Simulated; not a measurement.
# O, PBE: a self-consistent calculation at fixed positions

Program: an electronic-structure code (development build), plane waves with its own PAW datasets. The system is an isolated atom, molecule or cluster in a periodic box.

## Input

Lengths are in Å, energies in eV and positions fractional. Keys for the starting density, mixing and convergence are left out.

```yaml
crystal:
  lattice:
    - [8.96249, 0.0, 0.0]
    - [0.0, 6.834847, 0.0]
    - [0.0, 0.0, 8.256699]
  atoms:
    - { symbol: O, position: [0.130181, 0.200466, 0.833436] }
kpoints:
  mp_grid: { grid: [1, 1, 1], shift: [0.0, 0.0, 0.0] }
magnetization:
  spin_polarized: false
scf:
  occupations: { method: fermi_dirac }
  lower_state_search: "off"
hamiltonian:
  pseudopotentials: { kind: paw }
  xc: pbe
basis:
  ecutwfc: 420
```

## Result

- Free energy: -560.3382 eV per cell, -560.3382 eV per atom (its zero depends on the PAW datasets)
- Energy extrapolated to zero smearing: -560.1472 eV per cell
- Valence electrons: 6
- k-points at the start of the run: 1
- Spin: not polarised

Electrons near each atom are the smooth valence density's integral over a sphere (radii in Å: O 0.95). The spheres may overlap, only waves up to 11 Å⁻¹ are summed, and the values aren't ionic charges.

| Atom | Electrons |
|---|---|
| O 1 | 5.00 |

Long-wave Fourier components of the smooth valence density, as its integral over the cell times exp(-iG·r), in electrons:

| h k l | d, Å | Re | Im |
|---|---|---|---|
| 1 0 0 | 8.963 | 3.92 | -4.19 |
| 0 0 1 | 8.257 | 2.85 | 4.93 |
| 0 1 0 | 6.835 | 1.70 | -5.29 |
| 1 0 1 | 6.073 | 5.31 | 1.24 |
| 1 0 -1 | 6.073 | -1.58 | -5.22 |
| 1 1 0 | 5.435 | -2.59 | -4.66 |
| 1 -1 0 | 5.435 | 4.82 | 2.28 |
| 0 1 1 | 5.265 | 5.17 | -1.12 |
| 0 1 -1 | 5.265 | -3.55 | -3.92 |
| 1 1 1 | 4.540 | 2.61 | -4.36 |
| 1 1 -1 | 4.540 | -5.08 | -0.09 |
| 1 -1 1 | 4.540 | 0.42 | 5.06 |
| 1 -1 -1 | 4.540 | 4.18 | -2.89 |
| 2 0 0 | 4.481 | -0.33 | -5.05 |

This state isn't known to be the ground state.
